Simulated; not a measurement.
# MnH5O, r2SCAN: a self-consistent calculation at fixed positions

Program: an electronic-structure code (development build), plane waves with its own PAW datasets. The system is an isolated atom, molecule or cluster in a periodic box.

## Input

Lengths are in Å, energies in eV and positions fractional. Keys for the starting density, mixing and convergence are left out.

```yaml
crystal:
  lattice:
    - [12.628678, 0.0, 0.0]
    - [0.0, 12.55397, 0.0]
    - [0.0, 0.0, 12.063119]
  atoms:
    - { symbol: Mn, position: [0.555361332, 0.499947336, 0.50019022] }
    - { symbol: H, position: [0.624021291, 0.494633955, 0.393605812] }
    - { symbol: H, position: [0.516819792, 0.621783875, 0.533013839] }
    - { symbol: H, position: [0.615228942, 0.462993482, 0.606394188] }
    - { symbol: O, position: [0.429560668, 0.41492654, 0.493720854] }
    - { symbol: H, position: [0.408704456, 0.378216125, 0.429537169] }
    - { symbol: H, position: [0.375978709, 0.402602011, 0.543145842] }
kpoints:
  mp_grid: { grid: [1, 1, 1], shift: [0.0, 0.0, 0.0] }
magnetization:
  spin_polarized: false
scf:
  occupations: { method: gaussian, width: 0.1397 }
  lower_state_search: "off"
hamiltonian:
  pseudopotentials: { kind: paw }
  xc: r2scan
basis:
  ecutwfc: 500
```

## Result

- Free energy: -4546.9388 eV per cell, -649.5627 eV per atom (its zero depends on the PAW datasets)
- Energy extrapolated to zero smearing: -4546.9388 eV per cell
- Valence electrons: 26
- k-points at the start of the run: 1
- Spin: not polarised

Electrons near each atom are the smooth valence density's integral over a sphere (radii in Å: Mn 1.40, H 0.66, O 0.95). The spheres may overlap, only waves up to 11 Å⁻¹ are summed, and the values aren't ionic charges.

| Atom | Electrons |
|---|---|
| Mn 1 | 14.83 |
| H 2 | 0.70 |
| H 3 | 0.65 |
| H 4 | 0.69 |
| O 5 | 6.13 |
| H 6 | 1.12 |
| H 7 | 1.19 |

Long-wave Fourier components of the smooth valence density, as its integral over the cell times exp(-iG·r), in electrons:

| h k l | d, Å | Re | Im |
|---|---|---|---|
| 1 0 0 | 12.629 | -23.0 | 3.12 |
| 0 1 0 | 12.554 | -23.8 | -3.50 |
| 0 0 1 | 12.063 | -24.7 | -0.10 |
| 1 1 0 | 8.903 | 19.4 | -0.62 |
| 1 -1 0 | 8.903 | 22.8 | -6.40 |
| 1 0 1 | 8.723 | 21.8 | -2.66 |
| 1 0 -1 | 8.723 | 22.1 | -2.77 |
| 0 1 1 | 8.698 | 22.4 | 3.45 |
| 0 1 -1 | 8.698 | 22.9 | 3.21 |
| 1 1 1 | 7.163 | -18.2 | 0.44 |
| 1 1 -1 | 7.163 | -18.9 | 0.26 |
| 1 -1 1 | 7.163 | -22.0 | 5.64 |
| 1 -1 -1 | 7.163 | -21.7 | 6.10 |
| 2 0 0 | 6.314 | 15.5 | -5.22 |

This state isn't known to be the ground state.
